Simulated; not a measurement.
# Rb4Mn2Na2O8, r2SCAN: a self-consistent calculation at fixed positions

Program: an electronic-structure code (development build), plane waves with its own PAW datasets. The cell is disordered. It was generated, and needn't be a real material.

## Input

Lengths are in Å, energies in eV and positions fractional. Keys for the starting density, mixing and convergence are left out.

```yaml
crystal:
  lattice:
    - [7.039996, 0.17787, -0.147857]
    - [-0.909286, 6.151732, 0.994666]
    - [-1.375651, 0.190694, 6.613459]
  atoms:
    - { symbol: Rb, position: [0.006181, 0.147745, 0.264408] }
    - { symbol: Rb, position: [0.528927, 0.979344, 0.026042] }
    - { symbol: Rb, position: [0.011856, 0.706138, 0.036663] }
    - { symbol: Rb, position: [0.716207, 0.210997, 0.590053] }
    - { symbol: Mn, position: [0.144616, 0.095446, 0.732066] }
    - { symbol: Mn, position: [0.616314, 0.746043, 0.471499] }
    - { symbol: Na, position: [0.202928, 0.730044, 0.567893] }
    - { symbol: Na, position: [0.59565, 0.464663, 0.124415] }
    - { symbol: O, position: [0.184294, 0.338313, 0.963679] }
    - { symbol: O, position: [0.320323, 0.950417, 0.301421] }
    - { symbol: O, position: [0.939934, 0.356784, 0.889215] }
    - { symbol: O, position: [0.909242, 0.875523, 0.609106] }
    - { symbol: O, position: [0.363006, 0.255626, 0.407323] }
    - { symbol: O, position: [0.888238, 0.604176, 0.583233] }
    - { symbol: O, position: [0.696692, 0.552189, 0.771016] }
    - { symbol: O, position: [0.484393, 0.672433, 0.808845] }
kpoints:
  mp_grid: { grid: [3, 3, 3], shift: [0.0, 0.0, 0.5] }
magnetization:
  spin_polarized: false
scf:
  occupations: { method: cold, width: 0.0144 }
  lower_state_search: "off"
hamiltonian:
  pseudopotentials: { kind: paw }
  xc: r2scan
basis:
  ecutwfc: 500
```

## Result

- Free energy: -28422.1020 eV per cell, -1776.3814 eV per atom (its zero depends on the PAW datasets)
- Energy extrapolated to zero smearing: -28422.1016 eV per cell
- Valence electrons: 132
- k-points at the start of the run: 14
- Spin: not polarised

Electrons near each atom are the smooth valence density's integral over a sphere (radii in Å: Rb 1.40, Mn 1.40, Na 1.40, O 0.95). The spheres may overlap, only waves up to 11 Å⁻¹ are summed, and the values aren't ionic charges.

| Atom | Electrons |
|---|---|
| Rb 1 | 7.60 |
| Rb 2 | 7.55 |
| Rb 3 | 7.52 |
| Rb 4 | 7.60 |
| Mn 5 | 13.92 |
| Mn 6 | 14.07 |
| Na 7 | 8.45 |
| Na 8 | 8.26 |
| O 9 | 5.42 |
| O 10 | 5.44 |
| O 11 | 5.48 |
| O 12 | 5.53 |
| O 13 | 5.37 |
| O 14 | 5.45 |
| O 15 | 5.40 |
| O 16 | 5.46 |

Long-wave Fourier components of the smooth valence density, as its integral over the cell times exp(-iG·r), in electrons:

| h k l | d, Å | Re | Im |
|---|---|---|---|
| 1 0 0 | 6.844 | 2.69 | 1.55 |
| 0 0 1 | 6.467 | -12.4 | 16.3 |
| 0 1 0 | 6.136 | 3.31 | 8.26 |
| 1 0 -1 | 5.265 | 4.45 | -18.8 |
| 0 1 1 | 4.946 | -13.4 | -18.1 |
| 1 -1 0 | 4.761 | 16.4 | -6.17 |
| 1 -1 -1 | 4.506 | -7.02 | -2.95 |
| 1 1 0 | 4.398 | -4.17 | -28.3 |
| 1 0 1 | 4.285 | 1.52 | 8.50 |
| 0 1 -1 | 4.080 | -6.89 | -12.0 |
| 1 1 1 | 3.646 | 5.72 | 1.24 |
| 1 1 -1 | 3.627 | -10.7 | -3.37 |
| 2 0 0 | 3.422 | 5.15 | -21.6 |
| 1 -1 1 | 3.394 | -6.07 | 5.98 |

This state isn't known to be the ground state.
